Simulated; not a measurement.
# N4Mg2Sn2, r2SCAN: a self-consistent calculation at fixed positions

Program: an electronic-structure code (development build), plane waves with its own PAW datasets. The cell is a known structure type with other elements put in, at an estimated volume. It was generated, and needn't be a real material.

## Input

Lengths are in Å, energies in eV and positions fractional. Keys for the starting density, mixing and convergence are left out.

```yaml
crystal:
  lattice:
    - [4.410277, 0.0, 0.0]
    - [-2.205138, 3.819415, 0.0]
    - [0.0, 0.0, 8.818632]
  atoms:
    - { symbol: "N", position: [0.3333, 0.6667, 0.5797] }
    - { symbol: "N", position: [0.6666, 0.3333, 0.0797] }
    - { symbol: "N", position: [0.3333, 0.6667, 0.9203] }
    - { symbol: "N", position: [0.6667, 0.3334, 0.4203] }
    - { symbol: Mg, position: [0.0, 0.0, 0.25] }
    - { symbol: Mg, position: [0.0, 0.0, 0.75] }
    - { symbol: Sn, position: [0.3333, 0.6667, 0.25] }
    - { symbol: Sn, position: [0.6666, 0.3333, 0.75] }
kpoints:
  mp_grid: { grid: [5, 5, 2], shift: [0.0, 0.0, 0.5] }
magnetization:
  spin_polarized: false
scf:
  occupations: { method: cold, width: 0.0425 }
  lower_state_search: "off"
hamiltonian:
  pseudopotentials: { kind: paw }
  xc: r2scan
basis:
  ecutwfc: 500
```

## Result

- Free energy: -17449.5278 eV per cell, -2181.1910 eV per atom (its zero depends on the PAW datasets)
- Energy extrapolated to zero smearing: -17449.5262 eV per cell
- Valence electrons: 68
- k-points at the start of the run: 25
- Spin: not polarised

Electrons near each atom are the smooth valence density's integral over a sphere (radii in Å: N 1.02, Mg 1.40, Sn 1.40). The spheres may overlap, only waves up to 11 Å⁻¹ are summed, and the values aren't ionic charges.

| Atom | Electrons |
|---|---|
| N 1 | 4.24 |
| N 2 | 4.24 |
| N 3 | 4.24 |
| N 4 | 4.24 |
| Mg 5 | 8.97 |
| Mg 6 | 8.97 |
| Sn 7 | 12.15 |
| Sn 8 | 12.15 |

Long-wave Fourier components of the smooth valence density, as the integral over the cell of the density times exp(-iG·r), in electrons:

| h k l | d, Å | Re | Im |
|---|---|---|---|
| 0 0 2 | 4.409 | -28.1 | 0.00 |
| 0 1 0 | 3.819 | -2.15 | 0.00 |
| 1 0 0 | 3.819 | -2.15 | 0.00 |
| 1 -1 0 | 3.819 | -2.16 | -0.01 |
| 0 1 1 | 3.505 | 9.55 | 0.00 |
| 0 1 -1 | 3.505 | -9.54 | 0.00 |
| 1 0 1 | 3.505 | -9.54 | -0.01 |
| 1 0 -1 | 3.505 | 9.54 | 0.00 |
| 1 -1 1 | 3.505 | 9.54 | 0.00 |
| 1 -1 -1 | 3.505 | -9.54 | 0.00 |
| 0 1 2 | 2.887 | -9.41 | 0.00 |
| 0 1 -2 | 2.887 | -9.41 | 0.00 |
| 1 0 2 | 2.887 | -9.41 | 0.00 |
| 1 0 -2 | 2.887 | -9.40 | 0.00 |

This state isn't known to be the ground state.
